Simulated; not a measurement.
# ZnTm, PBE: a self-consistent calculation at fixed positions

Program: an electronic-structure code (development build), plane waves with its own PAW datasets. The cell is a known structure type with other elements put in, at an estimated volume. It was generated, and needn't be a real material.

## Input

Lengths are in Å, energies in eV and positions fractional. Keys for the starting density, mixing and convergence are left out.

```yaml
crystal:
  lattice:
    - [3.749981, 0.0, 0.0]
    - [0.0, 3.749981, 0.0]
    - [0.0, 0.0, 3.749981]
  atoms:
    - { symbol: Zn, position: [0.0, 0.0, 0.0] }
    - { symbol: Tm, position: [0.5, 0.5, 0.5] }
kpoints:
  mp_grid: { grid: [5, 5, 5], shift: [0.0, 0.0, 0.0] }
magnetization:
  spin_polarized: false
scf:
  occupations: { method: fermi_dirac }
  lower_state_search: "off"
hamiltonian:
  pseudopotentials: { kind: paw }
  xc: pbe
basis:
  ecutwfc: 420
```

## Result

- Free energy: -16231.1107 eV per cell, -8115.5554 eV per atom (its zero depends on the PAW datasets)
- Energy extrapolated to zero smearing: -16230.9222 eV per cell
- Valence electrons: 35
- k-points at the start of the run: 10
- Spin: not polarised

Electrons near each atom are the smooth valence density's integral over a sphere (radii in Å: Zn 1.40, Tm 1.40). The spheres may overlap, only waves up to 11 Å⁻¹ are summed, and the values aren't ionic charges.

| Atom | Electrons |
|---|---|
| Zn 1 | 11.11 |
| Tm 2 | 20.83 |

Long-wave Fourier components of the smooth valence density, as its integral over the cell times exp(-iG·r), in electrons:

| h k l | d, Å | Re | Im |
|---|---|---|---|
| 0 0 1 | 3.750 | -8.17 | 0.00 |
| 0 1 0 | 3.750 | -8.17 | 0.00 |
| 1 0 0 | 3.750 | -8.17 | 0.00 |
| 0 1 1 | 2.652 | 22.4 | 0.00 |
| 0 1 -1 | 2.652 | 22.4 | 0.00 |
| 1 0 1 | 2.652 | 22.4 | 0.00 |
| 1 0 -1 | 2.652 | 22.4 | 0.00 |
| 1 1 0 | 2.652 | 22.4 | 0.00 |
| 1 -1 0 | 2.652 | 22.4 | 0.00 |
| 1 1 1 | 2.165 | -5.92 | 0.00 |
| 1 1 -1 | 2.165 | -5.92 | 0.00 |
| 1 -1 1 | 2.165 | -5.92 | 0.00 |
| 1 -1 -1 | 2.165 | -5.92 | 0.00 |
| 0 0 2 | 1.875 | 17.0 | 0.00 |

This state isn't known to be the ground state.
